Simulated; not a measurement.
# Tl2Cl6N, a composed functional: a self-consistent calculation at fixed positions

Program: an electronic-structure code (development build), plane waves with its own PAW datasets. The cell is a slab in vacuum. It was generated, and needn't be a real material.

## Input

Lengths are in Å, energies in eV and positions fractional. Keys for the starting density, mixing and convergence are left out.

```yaml
crystal:
  lattice:
    - [6.787824, 0.0, 0.0]
    - [-3.45683, -6.001515, 0.0]
    - [0.0, 0.0, 16.457379]
  atoms:
    - { symbol: Tl, position: [0.701667, 0.293019, 0.045163] }
    - { symbol: Tl, position: [0.029171, 0.962211, 0.21724] }
    - { symbol: Cl, position: [0.18551, 0.268578, 0.041261] }
    - { symbol: Cl, position: [0.010982, 0.459858, 0.226135] }
    - { symbol: Cl, position: [0.534177, 0.986379, 0.224616] }
    - { symbol: Cl, position: [0.743262, 0.814209, 0.041622] }
    - { symbol: Cl, position: [0.187927, 0.809411, 0.03979] }
    - { symbol: Cl, position: [0.54405, 0.453207, 0.226274] }
    - { symbol: "N", position: [0.696324, 0.300604, 0.303833] }
kpoints:
  mp_grid: { grid: [3, 3, 1], shift: [0.0, 0.0, 0.0] }
magnetization:
  spin_polarized: false
scf:
  occupations: { method: gaussian, width: 0.0508 }
  lower_state_search: "off"
hamiltonian:
  pseudopotentials: { kind: paw }
  xc: { exchange: rpbe, correlation: lyp }
basis:
  ecutwfc: 420
```

## Result

- Free energy: -29780.6543 eV per cell, -3308.9616 eV per atom (its zero depends on the PAW datasets)
- Energy extrapolated to zero smearing: -29780.6432 eV per cell
- Valence electrons: 73
- k-points at the start of the run: 5
- Spin: not polarised

Electrons near each atom are the smooth valence density's integral over a sphere (radii in Å: Tl 1.40, Cl 1.28, N 1.02). The spheres may overlap, only waves up to 11 Å⁻¹ are summed, and the values aren't ionic charges.

| Atom | Electrons |
|---|---|
| Tl 1 | 11.07 |
| Tl 2 | 11.08 |
| Cl 3 | 6.00 |
| Cl 4 | 5.99 |
| Cl 5 | 5.99 |
| Cl 6 | 5.98 |
| Cl 7 | 5.99 |
| Cl 8 | 5.99 |
| N 9 | 4.11 |

Long-wave Fourier components of the smooth valence density, as its integral over the cell times exp(-iG·r), in electrons:

| h k l | d, Å | Re | Im |
|---|---|---|---|
| 0 0 1 | 16.457 | 36.1 | -46.0 |
| 0 0 2 | 8.229 | -5.87 | -23.2 |
| 0 1 0 | 6.002 | 4.49 | -9.44 |
| 1 -1 0 | 5.935 | -2.69 | -10.9 |
| 1 0 0 | 5.882 | 4.63 | 9.62 |
| 0 1 1 | 5.638 | -2.89 | -6.87 |
| 0 1 -1 | 5.638 | 8.35 | 0.20 |
| 1 -1 1 | 5.583 | -7.78 | -3.19 |
| 1 -1 -1 | 5.583 | 7.02 | -4.80 |
| 1 0 1 | 5.539 | 8.75 | -0.18 |
| 1 0 -1 | 5.539 | -3.05 | 6.85 |
| 0 0 3 | 5.486 | 9.32 | 6.19 |
| 0 1 2 | 4.849 | -2.46 | -4.25 |
| 0 1 -2 | 4.849 | -1.90 | 2.92 |

This state isn't known to be the ground state.
